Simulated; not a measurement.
# O6NdNbBa2, r2SCAN: a self-consistent calculation at fixed positions

Program: an electronic-structure code (development build), plane waves with its own PAW datasets. The cell is a slab in vacuum. It was generated, and needn't be a real material.

## Input

Lengths are in Å, energies in eV and positions fractional. Keys for the starting density, mixing and convergence are left out.

```yaml
crystal:
  lattice:
    - [6.086661, 0.0, 0.0]
    - [0.00083, -8.776517, 0.0]
    - [0.0, 0.0, 19.79638672]
  atoms:
    - { symbol: O, position: [0.958246, 0.79469, 0.42937129] }
    - { symbol: O, position: [0.478961, 0.232493, 0.43773443] }
    - { symbol: O, position: [0.994189, 0.247627, 0.43486426] }
    - { symbol: O, position: [0.038792, 0.305916, 0.57062872] }
    - { symbol: Nd, position: [0.256159, 0.763773, 0.50591786] }
    - { symbol: O, position: [0.269662, 0.040726, 0.52698838] }
    - { symbol: O, position: [0.225748, 0.482985, 0.4916349] }
    - { symbol: Nb, position: [0.246317, 0.274094, 0.50336068] }
    - { symbol: Ba, position: [0.761196, 0.013672, 0.49866981] }
    - { symbol: Ba, position: [0.760077, 0.514565, 0.49905459] }
kpoints:
  mp_grid: { grid: [3, 2, 1], shift: [0.5, 0.0, 0.0] }
magnetization:
  spin_polarized: false
scf:
  occupations: { method: fermi_dirac }
  lower_state_search: standard
hamiltonian:
  pseudopotentials: { kind: paw }
  xc: r2scan
efield:
  axis: 3
  dipole_correction: true
basis:
  ecutwfc: 500
```

## Result

- Free energy: -27250.2504 eV per cell, -2725.0250 eV per atom (its zero depends on the PAW datasets)
- Energy extrapolated to zero smearing: -27250.0194 eV per cell
- Valence electrons: 83
- k-points at the start of the run: 4
- Spin: not polarised

Electrons near each atom are the smooth valence density's integral over a sphere (radii in Å: O 0.95, Nd 1.40, Nb 1.40, Ba 1.40). The spheres may overlap, only waves up to 11 Å⁻¹ are summed, and the values aren't ionic charges.

| Atom | Electrons |
|---|---|
| O 1 | 5.48 |
| O 2 | 5.58 |
| O 3 | 5.51 |
| O 4 | 5.68 |
| Nd 5 | 11.48 |
| O 6 | 5.60 |
| O 7 | 5.74 |
| Nb 8 | 12.12 |
| Ba 9 | 7.32 |
| Ba 10 | 7.28 |

Long-wave Fourier components of the smooth valence density, as its integral over the cell times exp(-iG·r), in electrons:

| h k l | d, Å | Re | Im |
|---|---|---|---|
| 0 0 1 | 19.796 | -79.4 | -3.56 |
| 0 0 2 | 9.898 | 69.3 | 6.23 |
| 0 1 0 | 8.777 | -0.34 | -13.6 |
| 0 1 1 | 8.023 | 0.77 | 11.8 |
| 0 1 -1 | 8.023 | 0.11 | 13.1 |
| 0 0 3 | 6.599 | -55.0 | -7.38 |
| 0 1 2 | 6.567 | -1.10 | -8.52 |
| 0 1 -2 | 6.567 | -0.32 | -10.2 |
| 1 0 0 | 6.087 | 12.7 | -19.3 |
| 1 0 1 | 5.818 | -8.87 | 18.7 |
| 1 0 -1 | 5.818 | -13.8 | 19.3 |
| 0 1 3 | 5.274 | 1.18 | 4.61 |
| 0 1 -3 | 5.274 | 1.07 | 5.61 |
| 1 0 2 | 5.185 | 3.25 | -17.7 |

This state isn't known to be the ground state.
